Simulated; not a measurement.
# NiSnTh, r2SCAN: a self-consistent calculation at fixed positions

Program: an electronic-structure code (development build), plane waves with its own PAW datasets. The cell is strained, with displaced atoms. It was generated, and needn't be a real material.

## Input

Lengths are in Å, energies in eV and positions fractional. Keys for the starting density, mixing and convergence are left out.

```yaml
crystal:
  lattice:
    - [0.070719, 3.291259, 3.314659]
    - [3.264667, 0.095304, 3.290074]
    - [3.307937, 3.309945, 0.052034]
  atoms:
    - { symbol: Ni, position: [0.010215, 0.000207, 0.019143], spin: 2.0 }
    - { symbol: Sn, position: [0.301861, 0.264114, 0.221811] }
    - { symbol: Th, position: [0.876551, 0.739737, 0.720916] }
kpoints:
  mp_grid: { grid: [5, 5, 5], shift: [0.0, 0.0, 0.0] }
magnetization:
  spin_polarized: true
scf:
  occupations: { method: fermi_dirac, width: 0.0425 }
hamiltonian:
  pseudopotentials: { kind: paw }
  xc: r2scan
basis:
  ecutwfc: 500
```

## Result

- Free energy: -25130.1092 eV per cell, -8376.7031 eV per atom (its zero depends on the PAW datasets)
- Energy extrapolated to zero smearing: -25130.1084 eV per cell
- Valence electrons: 44
- k-points at the start of the run: 63
- Spin: collinear, with every site's spin moment under 0.01 μB

Electrons near each atom are the smooth valence density's integral over a sphere (radii in Å: Ni 1.38, Sn 1.40, Th 1.40). The spheres may overlap, only waves up to 11 Å⁻¹ are summed, and the values aren't ionic charges.

| Atom | Electrons |
|---|---|
| Ni 1 | 17.87 |
| Sn 2 | 12.49 |
| Th 3 | 8.64 |

Long-wave Fourier components of the smooth valence density, as its integral over the cell times exp(-iG·r), in electrons:

| h k l | d, Å | Re | Im |
|---|---|---|---|
| 1 1 1 | 3.848 | 14.2 | 1.91 |
| 0 0 1 | 3.768 | 15.6 | -5.90 |
| 1 0 0 | 3.738 | 15.9 | -6.23 |
| 0 1 0 | 3.701 | 13.8 | -4.18 |
| 1 1 0 | 3.276 | 2.79 | 5.61 |
| 1 0 1 | 3.251 | 1.68 | 1.22 |
| 0 1 1 | 3.249 | 1.06 | -3.58 |
| 1 1 2 | 2.339 | 19.3 | -4.62 |
| 2 1 1 | 2.335 | 17.2 | -8.17 |
| 1 2 1 | 2.316 | 19.0 | -5.04 |
| 1 0 -1 | 2.298 | 18.1 | -3.85 |
| 0 1 -1 | 2.281 | 19.1 | -0.43 |
| 1 -1 0 | 2.259 | 18.5 | -3.47 |
| 2 2 1 | 1.996 | 7.96 | -6.34 |

This state isn't known to be the ground state.
